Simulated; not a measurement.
# Cd2Tm4Ni4, r2SCAN: a self-consistent calculation at fixed positions

Program: an electronic-structure code (development build), plane waves with its own PAW datasets. The cell is a known structure type with other elements put in, then strained and with its atoms displaced. It was generated, and needn't be a real material.

## Input

Lengths are in Å, energies in eV and positions fractional. Keys for the starting density, mixing and convergence are left out.

```yaml
crystal:
  lattice:
    - [7.120057, 0.01152, 0.006763]
    - [0.01152, 7.095968, 0.01045]
    - [0.003408, 0.005265, 3.576075]
  atoms:
    - { symbol: Cd, position: [0.003621, 0.997798, 0.976108] }
    - { symbol: Cd, position: [0.525834, 0.480516, 0.023674] }
    - { symbol: Tm, position: [0.162964, 0.6893, 0.530118] }
    - { symbol: Tm, position: [0.316812, 0.187427, 0.449164] }
    - { symbol: Tm, position: [0.817606, 0.346081, 0.52958] }
    - { symbol: Tm, position: [0.686806, 0.831806, 0.53356] }
    - { symbol: Ni, position: [0.373004, 0.890691, 0.023622] }
    - { symbol: Ni, position: [0.136242, 0.368996, 0.017227] }
    - { symbol: Ni, position: [0.621732, 0.122748, 0.040356] }
    - { symbol: Ni, position: [0.869933, 0.613036, 0.989098] }
kpoints:
  mp_grid: { grid: [3, 3, 5], shift: [0.5, 0.0, 0.0] }
magnetization:
  spin_polarized: false
scf:
  occupations: { method: fermi_dirac, width: 0.0519 }
  lower_state_search: standard
hamiltonian:
  pseudopotentials: { kind: paw }
  xc: r2scan
basis:
  ecutwfc: 500
```

## Result

- Free energy: -91606.6912 eV per cell, -9160.6691 eV per atom (its zero depends on the PAW datasets)
- Energy extrapolated to zero smearing: -91606.4450 eV per cell
- Valence electrons: 204
- k-points at the start of the run: 23
- Spin: not polarised

Electrons near each atom are the smooth valence density's integral over a sphere (radii in Å: Cd 1.40, Tm 1.40, Ni 1.38). The spheres may overlap, only waves up to 11 Å⁻¹ are summed, and the values aren't ionic charges.

| Atom | Electrons |
|---|---|
| Cd 1 | 18.94 |
| Cd 2 | 18.99 |
| Tm 3 | 21.00 |
| Tm 4 | 21.18 |
| Tm 5 | 21.10 |
| Tm 6 | 21.01 |
| Ni 7 | 17.71 |
| Ni 8 | 17.76 |
| Ni 9 | 17.78 |
| Ni 10 | 17.90 |

Long-wave Fourier components of the smooth valence density, as its integral over the cell times exp(-iG·r), in electrons:

| h k l | d, Å | Re | Im |
|---|---|---|---|
| 1 0 0 | 7.120 | 1.79 | 3.12 |
| 0 1 0 | 7.096 | -0.35 | -3.37 |
| 1 1 0 | 5.034 | -17.3 | -0.28 |
| 1 -1 0 | 5.018 | -10.9 | -12.9 |
| 0 0 1 | 3.576 | 20.7 | -1.83 |
| 2 0 0 | 3.560 | -16.7 | -7.15 |
| 0 2 0 | 3.548 | -5.90 | 10.6 |
| 1 0 1 | 3.198 | -11.5 | 11.0 |
| 0 1 1 | 3.197 | -9.53 | -7.35 |
| 1 0 -1 | 3.193 | 5.44 | -11.9 |
| 0 1 -1 | 3.190 | 13.0 | -1.71 |
| 2 1 0 | 3.186 | 8.39 | 1.62 |
| 1 2 0 | 3.180 | -8.57 | 7.01 |
| 2 -1 0 | 3.178 | -4.16 | -0.05 |

This state isn't known to be the ground state.
